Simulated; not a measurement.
# EuF2, LDA: a self-consistent calculation at fixed positions

Program: an electronic-structure code (development build), plane waves with its own PAW datasets. The cell is strained, with displaced atoms. It was generated, and needn't be a real material.

## Input

Lengths are in Å, energies in eV and positions fractional. Keys for the starting density, mixing and convergence are left out.

```yaml
crystal:
  lattice:
    - [-0.034885, 2.935245, 2.884341]
    - [2.916798, 0.006406, 2.84305]
    - [2.939576, 2.916732, -0.016372]
  atoms:
    - { symbol: Eu, position: [0.984153, 0.96188, 0.032528] }
    - { symbol: F, position: [0.201434, 0.247417, 0.255509] }
    - { symbol: F, position: [0.759157, 0.744362, 0.728717] }
kpoints:
  mp_grid: { grid: [5, 5, 5], shift: [0.0, 0.0, 0.0] }
magnetization:
  spin_polarized: false
scf:
  occupations: { method: tetrahedron }
  lower_state_search: "off"
hamiltonian:
  pseudopotentials: { kind: paw }
  xc: lda
basis:
  ecutwfc: 420
```

## Result

- Free energy: -10151.5431 eV per cell, -3383.8477 eV per atom (its zero depends on the PAW datasets)
- Valence electrons: 31
- k-points at the start of the run: 63
- Spin: not polarised

Electrons near each atom are the smooth valence density's integral over a sphere (radii in Å: Eu 1.40, F 0.96). The spheres may overlap, only waves up to 11 Å⁻¹ are summed, and the values aren't ionic charges.

| Atom | Electrons |
|---|---|
| Eu 1 | 14.78 |
| F 2 | 6.68 |
| F 3 | 6.68 |

Long-wave Fourier components of the smooth valence density, as its integral over the cell times exp(-iG·r), in electrons:

| h k l | d, Å | Re | Im |
|---|---|---|---|
| 1 0 0 | 3.400 | 12.8 | 1.33 |
| 0 0 1 | 3.371 | 9.49 | -2.23 |
| 1 1 1 | 3.346 | 9.55 | 1.23 |
| 0 1 0 | 3.336 | 10.2 | 2.52 |
| 0 1 1 | 2.945 | -1.21 | -0.48 |
| 1 0 1 | 2.923 | -1.13 | -2.85 |
| 1 1 0 | 2.871 | -1.59 | 1.55 |
| 1 -1 0 | 2.079 | 14.4 | -0.09 |
| 1 0 -1 | 2.077 | 14.1 | 2.50 |
| 1 1 2 | 2.070 | 14.3 | 1.60 |
| 2 1 1 | 2.057 | 13.6 | 3.97 |
| 0 1 -1 | 2.040 | 13.7 | 2.46 |
| 1 2 1 | 2.036 | 13.6 | 4.06 |
| 1 -1 -1 | 1.784 | 3.02 | 0.22 |

This state isn't known to be the ground state.
